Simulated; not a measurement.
# Al2Th, a composed functional: a self-consistent calculation at fixed positions

Program: an electronic-structure code (development build), plane waves with its own PAW datasets. The cell matches entry 2310353 of the Crystallography Open Database, at 0.972 times its volume per atom.

## Input

Lengths are in Å, energies in eV and positions fractional. Keys for the starting density, mixing and convergence are left out.

```yaml
crystal:
  lattice:
    - [4.347224, 0.0, 0.0]
    - [-2.173612, 3.764807, 0.0]
    - [0.0, 0.0, 4.123324]
  atoms:
    - { symbol: Al, position: [0.3333, 0.6667, 0.5] }
    - { symbol: Al, position: [0.6666, 0.3333, 0.5] }
    - { symbol: Th, position: [0.0, 0.0, 0.0] }
kpoints:
  mp_grid: { grid: [3, 3, 3], shift: [0, 0, 0] }
magnetization:
  spin_polarized: false
scf:
  occupations: { method: fermi_dirac }
hamiltonian:
  pseudopotentials: { kind: paw }
  xc:
    exchange: pbe
    correlation: pbe
    exx: [{ coeff: 0.235, omega: 1.137 }, { coeff: 0.124 }]
basis:
  ecutwfc: 420
```

## Result

The hybrid ran on the mesh above. Its free energy and density were then corrected to a 5×5×5 mesh, by adding the change that a PBE run showed between the two meshes.

- Free energy: -14310.8480 eV per cell, -4770.2827 eV per atom (its zero depends on the PAW datasets)
- Valence electrons: 18
- k-points at the start of the run: 8
- Spin: not polarised

Electrons near each atom are the smooth valence density's integral over a sphere (radii in Å: Al 1.40, Th 1.40). The spheres may overlap, only waves up to 11 Å⁻¹ are summed, and the values aren't ionic charges.

| Atom | Electrons |
|---|---|
| Al 1 | 2.33 |
| Al 2 | 2.33 |
| Th 3 | 8.47 |

Long-wave Fourier components of the smooth valence density, as its integral over the cell times exp(-iG·r), in electrons:

| h k l | d, Å | Re | Im |
|---|---|---|---|
| 0 0 1 | 4.123 | 3.69 | 0.00 |
| 0 1 0 | 3.765 | 4.43 | 0.00 |
| 1 0 0 | 3.765 | 4.43 | 0.00 |
| 1 -1 0 | 3.765 | 4.43 | 0.00 |
| 0 1 1 | 2.780 | 3.43 | 0.00 |
| 0 1 -1 | 2.780 | 3.43 | 0.00 |
| 1 0 1 | 2.780 | 3.43 | 0.00 |
| 1 0 -1 | 2.780 | 3.43 | 0.00 |
| 1 -1 1 | 2.780 | 3.43 | 0.00 |
| 1 -1 -1 | 2.780 | 3.43 | 0.00 |
| 1 1 0 | 2.174 | 1.32 | 0.00 |
| 1 -2 0 | 2.174 | 1.32 | 0.00 |
| 2 -1 0 | 2.174 | 1.32 | 0.00 |
| 0 0 2 | 2.062 | 1.01 | 0.00 |

This state isn't known to be the ground state.
